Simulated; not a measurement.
# OsF6Cl, PBE with spin-orbit coupling: a self-consistent calculation at fixed positions

Program: an electronic-structure code (development build), plane waves with its own PAW datasets. The cell is a known structure type with other elements put in, at an estimated volume. It was generated, and needn't be a real material.

## Input

Lengths are in Å, energies in eV and positions fractional. Keys for the starting density, mixing and convergence are left out.

```yaml
crystal:
  lattice:
    - [4.847419, 0.0, 0.0]
    - [-0.605864, 4.809405, 0.0]
    - [-0.605864, -0.686972, 4.760096]
  atoms:
    - { symbol: Os, position: [0.0, 0.0, 0.0] }
    - { symbol: F, position: [0.717, 0.789, 0.103] }
    - { symbol: F, position: [0.103, 0.717, 0.789] }
    - { symbol: F, position: [0.789, 0.103, 0.717] }
    - { symbol: F, position: [0.283, 0.211, 0.897] }
    - { symbol: F, position: [0.897, 0.283, 0.211] }
    - { symbol: F, position: [0.211, 0.897, 0.283] }
    - { symbol: Cl, position: [0.5, 0.5, 0.5] }
kpoints:
  mp_grid: { grid: [4, 4, 4], shift: [0.5, 0.5, 0.5] }
magnetization:
  noncollinear: true
  spin_orbit: true
scf:
  occupations: { method: methfessel_paxton, width: 0.1028 }
hamiltonian:
  pseudopotentials: { kind: paw_fr }
  xc: pbe
basis:
  ecutwfc: 420
```

## Result

- Free energy: -17336.2589 eV per cell, -2167.0324 eV per atom (its zero depends on the PAW datasets)
- Energy extrapolated to zero smearing: -17336.2569 eV per cell
- Valence electrons: 65
- k-points at the start of the run: 12
- Spin: spinor wavefunctions, with every site's spin moment under 0.01 μB

Electrons near each atom are the smooth valence density's integral over a sphere (radii in Å: Os 1.40, F 0.96, Cl 1.28). The spheres may overlap, only waves up to 11 Å⁻¹ are summed, and the values aren't ionic charges.

| Atom | Electrons |
|---|---|
| Os 1 | 17.42 |
| F 2 | 6.77 |
| F 3 | 6.77 |
| F 4 | 6.77 |
| F 5 | 6.77 |
| F 6 | 6.77 |
| F 7 | 6.77 |
| Cl 8 | 5.97 |

Long-wave Fourier components of the smooth valence density, as its integral over the cell times exp(-iG·r), in electrons:

| h k l | d, Å | Re | Im |
|---|---|---|---|
| 0 0 1 | 4.760 | 17.2 | 0.00 |
| 0 1 0 | 4.760 | 17.2 | 0.00 |
| 1 0 0 | 4.760 | 17.2 | 0.00 |
| 0 1 -1 | 3.635 | 11.7 | 0.00 |
| 1 0 -1 | 3.635 | 11.7 | 0.00 |
| 1 -1 0 | 3.635 | 11.7 | 0.00 |
| 0 1 1 | 3.148 | 15.0 | 0.00 |
| 1 0 1 | 3.148 | 15.0 | 0.00 |
| 1 1 0 | 3.148 | 15.0 | 0.00 |
| 1 1 -1 | 2.889 | 11.7 | 0.00 |
| 1 -1 1 | 2.889 | 11.7 | 0.00 |
| 1 -1 -1 | 2.889 | 11.7 | 0.00 |
| 1 1 1 | 2.424 | -17.2 | 0.00 |
| 0 0 2 | 2.380 | -5.18 | 0.00 |

A later search on this cell and these settings reached a state 20 meV per atom lower, so the state above isn't the ground state.
